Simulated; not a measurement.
# P4Ge2Zn2, a composed functional: a self-consistent calculation at fixed positions

Program: an electronic-structure code (development build), plane waves with its own PAW datasets. The cell is a known structure type with other elements put in, at an estimated volume. It was generated, and needn't be a real material.

## Input

Lengths are in Å, energies in eV and positions fractional. Keys for the starting density, mixing and convergence are left out.

```yaml
crystal:
  lattice:
    - [0.0, 5.496084, 0.0]
    - [5.496084, 0.0, 0.0]
    - [2.748042, 2.748042, -5.403998]
  atoms:
    - { symbol: P, position: [0.375, 0.389, 0.75] }
    - { symbol: P, position: [0.611, 0.125, 0.25] }
    - { symbol: P, position: [0.875, 0.861, 0.75] }
    - { symbol: P, position: [0.139, 0.625, 0.25] }
    - { symbol: Ge, position: [0.5, 0.5, 0.0] }
    - { symbol: Ge, position: [0.25, 0.75, 0.5] }
    - { symbol: Zn, position: [0.0, 0.0, 0.0] }
    - { symbol: Zn, position: [0.75, 0.25, 0.5] }
kpoints:
  mp_grid: { grid: [4, 4, 4], shift: [0.0, 0.0, 0.0] }
magnetization:
  spin_polarized: false
scf:
  occupations: { method: fermi_dirac }
  lower_state_search: "off"
hamiltonian:
  pseudopotentials: { kind: paw }
  xc: { exchange: rpbe, correlation: pbe }
basis:
  ecutwfc: 420
```

## Result

- Free energy: -18287.7882 eV per cell, -2285.9735 eV per atom (its zero depends on the PAW datasets)
- Energy extrapolated to zero smearing: -18287.7881 eV per cell
- Valence electrons: 72
- k-points at the start of the run: 13
- Spin: not polarised

Electrons near each atom are the smooth valence density's integral over a sphere (radii in Å: P 1.39, Ge 1.40, Zn 1.40). The spheres may overlap, only waves up to 11 Å⁻¹ are summed, and the values aren't ionic charges.

| Atom | Electrons |
|---|---|
| P 1 | 4.66 |
| P 2 | 4.66 |
| P 3 | 4.66 |
| P 4 | 4.66 |
| Ge 5 | 13.25 |
| Ge 6 | 13.25 |
| Zn 7 | 11.43 |
| Zn 8 | 11.43 |

Long-wave Fourier components of the smooth valence density, as its integral over the cell times exp(-iG·r), in electrons:

| h k l | d, Å | Re | Im |
|---|---|---|---|
| 0 1 0 | 4.899 | -1.95 | 1.95 |
| 0 1 1 | 4.899 | -1.95 | -1.95 |
| 1 0 0 | 4.899 | -1.95 | -1.95 |
| 1 0 1 | 4.899 | -1.95 | 1.95 |
| 1 1 0 | 3.155 | 37.1 | 8.02 |
| 1 1 2 | 3.155 | 37.1 | -8.02 |
| 1 -1 1 | 3.155 | 37.1 | 8.02 |
| 1 -1 -1 | 3.155 | 37.1 | -8.02 |
| 0 1 2 | 3.013 | -0.92 | 0.92 |
| 0 1 -1 | 3.013 | -0.92 | -0.92 |
| 1 0 2 | 3.013 | -0.92 | -0.92 |
| 1 0 -1 | 3.013 | -0.92 | 0.92 |
| 0 2 1 | 2.748 | 28.6 | 0.00 |
| 2 0 1 | 2.748 | 28.6 | 0.00 |

This state isn't known to be the ground state.
